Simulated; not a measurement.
# Pb4Os2F2Cl2, PBE0: a self-consistent calculation at fixed positions

Program: an electronic-structure code (development build), plane waves with its own PAW datasets. The cell is a known structure type with other elements put in, at an estimated volume. It was generated, and needn't be a real material.

## Input

Lengths are in Å, energies in eV and positions fractional. Keys for the starting density, mixing and convergence are left out.

```yaml
crystal:
  lattice:
    - [-5.816417, 0.0, 0.0]
    - [0.0, -5.821296, 0.0]
    - [0.0, 2.910648, 6.373856]
  atoms:
    - { symbol: Pb, position: [0.77954, 0.89651, 0.29302] }
    - { symbol: Pb, position: [0.22046, 0.39651, 0.29302] }
    - { symbol: Pb, position: [0.77954, 0.60349, 0.70698] }
    - { symbol: Pb, position: [0.22046, 0.10349, 0.70698] }
    - { symbol: Os, position: [0.0, 0.25, 0.5] }
    - { symbol: Os, position: [0.0, 0.75, 0.5] }
    - { symbol: F, position: [0.5, 0.25, 0.5] }
    - { symbol: F, position: [0.5, 0.75, 0.5] }
    - { symbol: Cl, position: [0.7773, 0.25, 0.0] }
    - { symbol: Cl, position: [0.2227, 0.75, 0.0] }
kpoints:
  mp_grid: { grid: [2, 2, 2], shift: [0, 0, 0] }
magnetization:
  spin_polarized: false
scf:
  occupations: { method: fermi_dirac, width: 0.0388 }
hamiltonian:
  pseudopotentials: { kind: paw }
  xc: pbe0
basis:
  ecutwfc: 420
```

## Result

The hybrid ran on the mesh above. Its free energy and density were then corrected to a 3×4×3 mesh, by adding the change that a PBE run showed between the two meshes.

- Free energy: -74159.1662 eV per cell, -7415.9166 eV per atom (its zero depends on the PAW datasets)
- Valence electrons: 116
- k-points at the start of the run: 6
- Spin: not polarised

Electrons near each atom are the smooth valence density's integral over a sphere (radii in Å: Pb 1.40, Os 1.40, F 0.96, Cl 1.28). The spheres may overlap, only waves up to 11 Å⁻¹ are summed, and the values aren't ionic charges.

| Atom | Electrons |
|---|---|
| Pb 1 | 12.35 |
| Pb 2 | 12.35 |
| Pb 3 | 12.35 |
| Pb 4 | 12.35 |
| Os 5 | 15.77 |
| Os 6 | 15.77 |
| F 7 | 6.71 |
| F 8 | 6.71 |
| Cl 9 | 6.17 |
| Cl 10 | 6.17 |

Long-wave Fourier components of the smooth valence density, as its integral over the cell times exp(-iG·r), in electrons:

| h k l | d, Å | Re | Im |
|---|---|---|---|
| 0 0 1 | 6.374 | -41.9 | 0.00 |
| 1 0 0 | 5.816 | 24.7 | 0.00 |
| 1 0 1 | 4.296 | -12.1 | 0.00 |
| 1 0 -1 | 4.296 | -12.1 | 0.00 |
| 1 1 0 | 3.916 | -12.7 | 0.00 |
| 1 1 -1 | 3.916 | -12.7 | 0.00 |
| 1 -1 0 | 3.916 | 12.7 | 0.00 |
| 1 -1 1 | 3.916 | 12.7 | 0.00 |
| 0 0 2 | 3.187 | 11.6 | 0.00 |
| 1 1 1 | 2.956 | 33.6 | 0.00 |
| 1 1 -2 | 2.956 | 33.6 | 0.00 |
| 1 -1 2 | 2.956 | -33.6 | 0.00 |
| 1 -1 -1 | 2.956 | -33.6 | 0.00 |
| 0 2 -1 | 2.911 | -6.85 | 0.00 |

This state isn't known to be the ground state.
